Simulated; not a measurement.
# Ag2O2, r2SCAN: a self-consistent calculation at fixed positions

Program: an electronic-structure code (development build), plane waves with its own PAW datasets. The cell is a known structure type with other elements put in, then strained and with its atoms displaced. It was generated, and needn't be a real material.

## Input

Lengths are in Å, energies in eV and positions fractional. Keys for the starting density, mixing and convergence are left out.

```yaml
crystal:
  lattice:
    - [1.734099, 3.047374, 0.006816]
    - [-1.771361, 3.068888, 0.012089]
    - [-0.008437, 0.017466, 5.531715]
  atoms:
    - { symbol: Ag, position: [0.311561, 0.315512, 0.01783] }
    - { symbol: Ag, position: [0.743049, 0.707593, 0.485522] }
    - { symbol: O, position: [0.337217, 0.35081, 0.354408] }
    - { symbol: O, position: [0.632321, 0.693572, 0.906948] }
kpoints:
  mp_grid: { grid: [6, 6, 3], shift: [0.5, 0.0, 0.0] }
magnetization:
  spin_polarized: false
scf:
  occupations: { method: fermi_dirac, width: 0.0701 }
  lower_state_search: "off"
hamiltonian:
  pseudopotentials: { kind: paw }
  xc: r2scan
basis:
  ecutwfc: 500
```

## Result

- Free energy: -16338.3246 eV per cell, -4084.5812 eV per atom (its zero depends on the PAW datasets)
- Energy extrapolated to zero smearing: -16338.2894 eV per cell
- Valence electrons: 50
- k-points at the start of the run: 54
- Spin: not polarised

Electrons near each atom are the smooth valence density's integral over a sphere (radii in Å: Ag 1.40, O 0.95). The spheres may overlap, only waves up to 11 Å⁻¹ are summed, and the values aren't ionic charges.

| Atom | Electrons |
|---|---|
| Ag 1 | 18.45 |
| Ag 2 | 18.16 |
| O 3 | 5.71 |
| O 4 | 5.58 |

Long-wave Fourier components of the smooth valence density, as its integral over the cell times exp(-iG·r), in electrons:

| h k l | d, Å | Re | Im |
|---|---|---|---|
| 0 0 1 | 5.532 | 1.19 | -4.67 |
| 1 1 0 | 3.058 | -24.8 | 5.35 |
| 0 1 0 | 3.057 | -12.7 | 1.28 |
| 1 0 0 | 3.025 | -10.7 | 0.52 |
| 0 0 2 | 2.766 | 23.8 | 7.48 |
| 1 1 1 | 2.683 | 7.94 | 8.44 |
| 0 1 1 | 2.682 | -6.19 | -14.5 |
| 0 1 -1 | 2.669 | 3.68 | -18.3 |
| 1 1 -1 | 2.669 | -3.21 | 4.21 |
| 1 0 1 | 2.655 | -9.34 | -16.6 |
| 1 0 -1 | 2.654 | -0.21 | -18.0 |
| 1 1 2 | 2.058 | -12.7 | -0.85 |
| 0 1 2 | 2.057 | -9.20 | -0.17 |
| 0 1 -2 | 2.045 | -2.06 | 4.62 |

This state isn't known to be the ground state.
